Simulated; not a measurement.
# KH3, BLYP: a self-consistent calculation at fixed positions

Program: an electronic-structure code (development build), plane waves with its own PAW datasets. The system is an isolated atom, molecule or cluster in a periodic box.

## Input

Lengths are in Å, energies in eV and positions fractional. Keys for the starting density, mixing and convergence are left out.

```yaml
crystal:
  lattice:
    - [15.986944, 0.0, 0.0]
    - [0.0, 15.986944, 0.0]
    - [0.0, 0.0, 15.986944]
  atoms:
    - { symbol: K, position: [0.5, 0.5, 0.5] }
    - { symbol: H, position: [0.643919599, 0.5, 0.5] }
    - { symbol: H, position: [0.428040201, 0.624638029, 0.5] }
    - { symbol: H, position: [0.428040201, 0.375361971, 0.5] }
kpoints:
  mp_grid: { grid: [1, 1, 1], shift: [0.0, 0.0, 0.0] }
magnetization:
  spin_polarized: false
scf:
  occupations: { method: cold, width: 0.1544 }
  lower_state_search: "off"
hamiltonian:
  pseudopotentials: { kind: paw }
  xc: blyp
basis:
  ecutwfc: 420
```

## Result

- Free energy: -1585.2615 eV per cell, -396.3154 eV per atom (its zero depends on the PAW datasets)
- Energy extrapolated to zero smearing: -1585.2280 eV per cell
- Valence electrons: 12
- k-points at the start of the run: 1
- Spin: not polarised

Electrons near each atom are the smooth valence density's integral over a sphere (radii in Å: K 1.40, H 0.66). The spheres may overlap, only waves up to 11 Å⁻¹ are summed, and the values aren't ionic charges.

| Atom | Electrons |
|---|---|
| K 1 | 7.85 |
| H 2 | 0.51 |
| H 3 | 0.51 |
| H 4 | 0.51 |

Long-wave Fourier components of the smooth valence density, as its integral over the cell times exp(-iG·r), in electrons:

| h k l | d, Å | Re | Im |
|---|---|---|---|
| 0 0 1 | 15.987 | -11.8 | 0.00 |
| 0 1 0 | 15.987 | -11.0 | 0.00 |
| 1 0 0 | 15.987 | -11.0 | -0.10 |
| 0 1 1 | 11.305 | 10.8 | 0.00 |
| 0 1 -1 | 11.305 | 10.8 | 0.00 |
| 1 0 1 | 11.305 | 10.8 | 0.10 |
| 1 0 -1 | 11.305 | 10.8 | 0.10 |
| 1 1 0 | 11.305 | 10.2 | -0.19 |
| 1 -1 0 | 11.305 | 10.2 | -0.19 |
| 1 1 1 | 9.230 | -10.0 | 0.19 |
| 1 1 -1 | 9.230 | -10.0 | 0.19 |
| 1 -1 1 | 9.230 | -10.0 | 0.19 |
| 1 -1 -1 | 9.230 | -10.0 | 0.19 |
| 0 0 2 | 7.994 | 11.1 | 0.00 |

This state isn't known to be the ground state.
